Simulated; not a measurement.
# F6BaPb, PBE: a self-consistent calculation at fixed positions

Program: an electronic-structure code (development build), plane waves with its own PAW datasets. The cell is disordered. It was generated, and needn't be a real material.

## Input

Lengths are in Å, energies in eV and positions fractional. Keys for the starting density, mixing and convergence are left out.

```yaml
crystal:
  lattice:
    - [5.173969, 0.251195, 0.222939]
    - [0.782036, 4.864523, -0.297725]
    - [-1.014012, -0.53373, 5.129722]
  atoms:
    - { symbol: F, position: [0.516911, 0.620366, 0.793194] }
    - { symbol: F, position: [0.68241, 0.216131, 0.180009] }
    - { symbol: F, position: [0.661491, 0.469713, 0.48679] }
    - { symbol: F, position: [0.366681, 0.945192, 0.999092] }
    - { symbol: F, position: [0.985294, 0.197202, 0.511964] }
    - { symbol: F, position: [0.216727, 0.436849, 0.665588] }
    - { symbol: Ba, position: [0.001903, 0.645835, 0.169817] }
    - { symbol: Pb, position: [0.620946, 0.072983, 0.693381] }
kpoints:
  mp_grid: { grid: [4, 4, 4], shift: [0.5, 0.5, 0.5] }
magnetization:
  spin_polarized: false
scf:
  occupations: { method: fermi_dirac }
  lower_state_search: "off"
hamiltonian:
  pseudopotentials: { kind: paw }
  xc: pbe
basis:
  ecutwfc: 420
```

## Result

- Free energy: -22701.2843 eV per cell, -2837.6605 eV per atom (its zero depends on the PAW datasets)
- Energy extrapolated to zero smearing: -22701.1650 eV per cell
- Valence electrons: 66
- k-points at the start of the run: 32
- Spin: not polarised

Electrons near each atom are the smooth valence density's integral over a sphere (radii in Å: F 0.96, Ba 1.40, Pb 1.40). The spheres may overlap, only waves up to 11 Å⁻¹ are summed, and the values aren't ionic charges.

| Atom | Electrons |
|---|---|
| F 1 | 6.60 |
| F 2 | 6.63 |
| F 3 | 6.61 |
| F 4 | 6.62 |
| F 5 | 6.64 |
| F 6 | 6.62 |
| Ba 7 | 7.25 |
| Pb 8 | 11.76 |

Long-wave Fourier components of the smooth valence density, as the integral over the cell of the density times exp(-iG·r), in electrons:

| h k l | d, Å | Re | Im |
|---|---|---|---|
| 0 0 1 | 5.123 | -5.81 | 10.3 |
| 1 0 0 | 5.039 | -10.4 | 8.74 |
| 0 1 0 | 4.768 | -1.61 | -9.27 |
| 1 0 -1 | 3.833 | -9.63 | 5.27 |
| 1 1 0 | 3.822 | 3.55 | 0.86 |
| 0 1 -1 | 3.814 | 7.45 | 11.2 |
| 1 1 -1 | 3.455 | -3.00 | 5.04 |
| 1 0 1 | 3.392 | -1.67 | -17.4 |
| 0 1 1 | 3.237 | 6.86 | 10.7 |
| 1 -1 0 | 3.190 | -11.5 | 4.67 |
| 1 1 1 | 2.780 | -4.49 | -3.31 |
| 1 -1 1 | 2.748 | -20.9 | -2.06 |
| 1 -1 -1 | 2.669 | 4.95 | -11.3 |
| 0 0 2 | 2.561 | -1.07 | -11.7 |

This state isn't known to be the ground state.
